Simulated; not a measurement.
# I2O2Br2Cl, PBE0: a self-consistent calculation at fixed positions

Program: an electronic-structure code (development build), plane waves with its own PAW datasets. The cell is a crystal's, with a point defect. It was generated, and needn't be a real material.

## Input

Lengths are in Å, energies in eV and positions fractional. Keys for the starting density, mixing and convergence are left out.

```yaml
crystal:
  lattice:
    - [4.19498, -0.055176, 0.020623]
    - [-0.049208, 3.755537, -0.074715]
    - [0.044052, -0.178957, 9.159847]
  atoms:
    - { symbol: I, position: [0.987247, 0.493535, 0.124989] }
    - { symbol: I, position: [0.508884, 0.003681, 0.892754] }
    - { symbol: O, position: [0.008182, 0.010657, 0.981161] }
    - { symbol: O, position: [0.501139, 0.501721, 0.008858] }
    - { symbol: Br, position: [0.000273, 0.018279, 0.334795] }
    - { symbol: Br, position: [0.493136, 0.510753, 0.66578] }
    - { symbol: Cl, position: [0.590914, 0.520699, 0.389339] }
kpoints:
  mp_grid: { grid: [3, 3, 1], shift: [0, 0, 0] }
magnetization:
  spin_polarized: false
scf:
  occupations: { method: fermi_dirac }
hamiltonian:
  pseudopotentials: { kind: paw }
  xc: pbe0
total_charge: -2
basis:
  ecutwfc: 420
```

## Result

The hybrid ran on the mesh above. Its free energy and density were then corrected to a 4×5×2 mesh, by adding the change that a PBE run showed between the two meshes.

- Free energy: -22788.1438 eV per cell, -3255.4491 eV per atom (its zero depends on the PAW datasets)
- Valence electrons: 69
- k-points at the start of the run: 5
- Spin: not polarised

Electrons near each atom are the smooth valence density's integral over a sphere (radii in Å: I 1.40, O 0.95, Br 1.40, Cl 1.28). The spheres may overlap, only waves up to 11 Å⁻¹ are summed, and the values aren't ionic charges.

| Atom | Electrons |
|---|---|
| I 1 | 15.24 |
| I 2 | 15.29 |
| O 3 | 5.69 |
| O 4 | 5.73 |
| Br 5 | 6.35 |
| Br 6 | 6.30 |
| Cl 7 | 6.46 |

Long-wave Fourier components of the smooth valence density, as its integral over the cell times exp(-iG·r), in electrons:

| h k l | d, Å | Re | Im |
|---|---|---|---|
| 0 0 1 | 9.154 | 23.7 | -5.19 |
| 0 0 2 | 4.577 | 9.52 | 5.55 |
| 1 0 0 | 4.194 | -4.39 | 3.93 |
| 1 0 1 | 3.826 | 4.18 | -20.3 |
| 1 0 -1 | 3.800 | 0.11 | 18.5 |
| 0 1 0 | 3.752 | -4.66 | -0.62 |
| 0 1 -1 | 3.521 | 4.39 | -13.5 |
| 0 1 1 | 3.425 | 3.61 | 11.1 |
| 1 0 2 | 3.106 | -4.64 | -16.2 |
| 1 0 -2 | 3.078 | -1.11 | 16.8 |
| 0 0 3 | 3.051 | 4.78 | -0.51 |
| 0 1 -2 | 2.959 | 1.57 | -22.7 |
| 0 1 2 | 2.848 | 1.37 | 21.8 |
| 1 -1 0 | 2.833 | -2.47 | -0.82 |

This state isn't known to be the ground state.
